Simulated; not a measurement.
# Al3Y2Ge2Ni, a composed functional: a self-consistent calculation at fixed positions

Program: an electronic-structure code (development build), plane waves with its own PAW datasets. The cell is a crystal's, with a point defect. It was generated, and needn't be a real material.

## Input

Lengths are in Å, energies in eV and positions fractional. Keys for the starting density, mixing and convergence are left out.

```yaml
crystal:
  lattice:
    - [3.443521, 5.941486, -0.006668]
    - [-3.489944, 5.968288, 0.024274]
    - [-0.01851, 0.006081, 4.157353]
  atoms:
    - { symbol: Al, position: [0.229983, 0.773463, 0.501283] }
    - { symbol: Al, position: [0.770078, 0.005272, 0.492859] }
    - { symbol: Al, position: [0.003627, 0.232053, 0.516645] }
    - { symbol: "Y", position: [0.594104, 0.406789, 0.991443] }
    - { symbol: "Y", position: [0.403253, 0.007071, 0.990022] }
    - { symbol: Ge, position: [0.337493, 0.325899, 0.491057] }
    - { symbol: Ge, position: [0.659708, 0.664674, 0.491117] }
    - { symbol: Ni, position: [0.999267, 0.989782, 0.992524] }
kpoints:
  mp_grid: { grid: [3, 3, 4], shift: [0.5, 0.0, 0.0] }
magnetization:
  spin_polarized: false
scf:
  occupations: { method: cold, width: 0.0237 }
  lower_state_search: "off"
hamiltonian:
  pseudopotentials: { kind: paw }
  xc: { exchange: r2scan, correlation: pbe }
basis:
  ecutwfc: 500
```

## Result

- Free energy: -23792.8317 eV per cell, -2974.1040 eV per atom (its zero depends on the PAW datasets)
- Energy extrapolated to zero smearing: -23792.8312 eV per cell
- Valence electrons: 77
- k-points at the start of the run: 19
- Spin: not polarised

Electrons near each atom are the smooth valence density's integral over a sphere (radii in Å: Al 1.40, Y 1.40, Ge 1.40, Ni 1.38). The spheres may overlap, only waves up to 11 Å⁻¹ are summed, and the values aren't ionic charges.

| Atom | Electrons |
|---|---|
| Al 1 | 2.11 |
| Al 2 | 2.11 |
| Al 3 | 2.08 |
| Y 4 | 8.87 |
| Y 5 | 8.88 |
| Ge 6 | 13.05 |
| Ge 7 | 13.02 |
| Ni 8 | 17.65 |

Long-wave Fourier components of the smooth valence density, as its integral over the cell times exp(-iG·r), in electrons:

| h k l | d, Å | Re | Im |
|---|---|---|---|
| 0 1 0 | 6.012 | 8.44 | -4.58 |
| 1 0 0 | 5.972 | -8.57 | -0.21 |
| 1 1 0 | 5.955 | 8.31 | -4.07 |
| 0 0 1 | 4.157 | 3.46 | 0.39 |
| 1 -1 0 | 3.467 | 32.5 | -9.21 |
| 1 2 0 | 3.457 | 24.8 | -1.64 |
| 0 1 1 | 3.434 | 24.7 | -0.97 |
| 2 1 0 | 3.434 | 32.1 | 9.63 |
| 1 0 -1 | 3.422 | 14.6 | -0.71 |
| 1 1 1 | 3.413 | 24.6 | -0.53 |
| 0 1 -1 | 3.405 | 24.2 | -3.61 |
| 1 1 -1 | 3.404 | 24.1 | -3.06 |
| 1 0 1 | 3.402 | 14.8 | 0.91 |
| 0 2 0 | 3.006 | 9.94 | 5.27 |

This state isn't known to be the ground state.
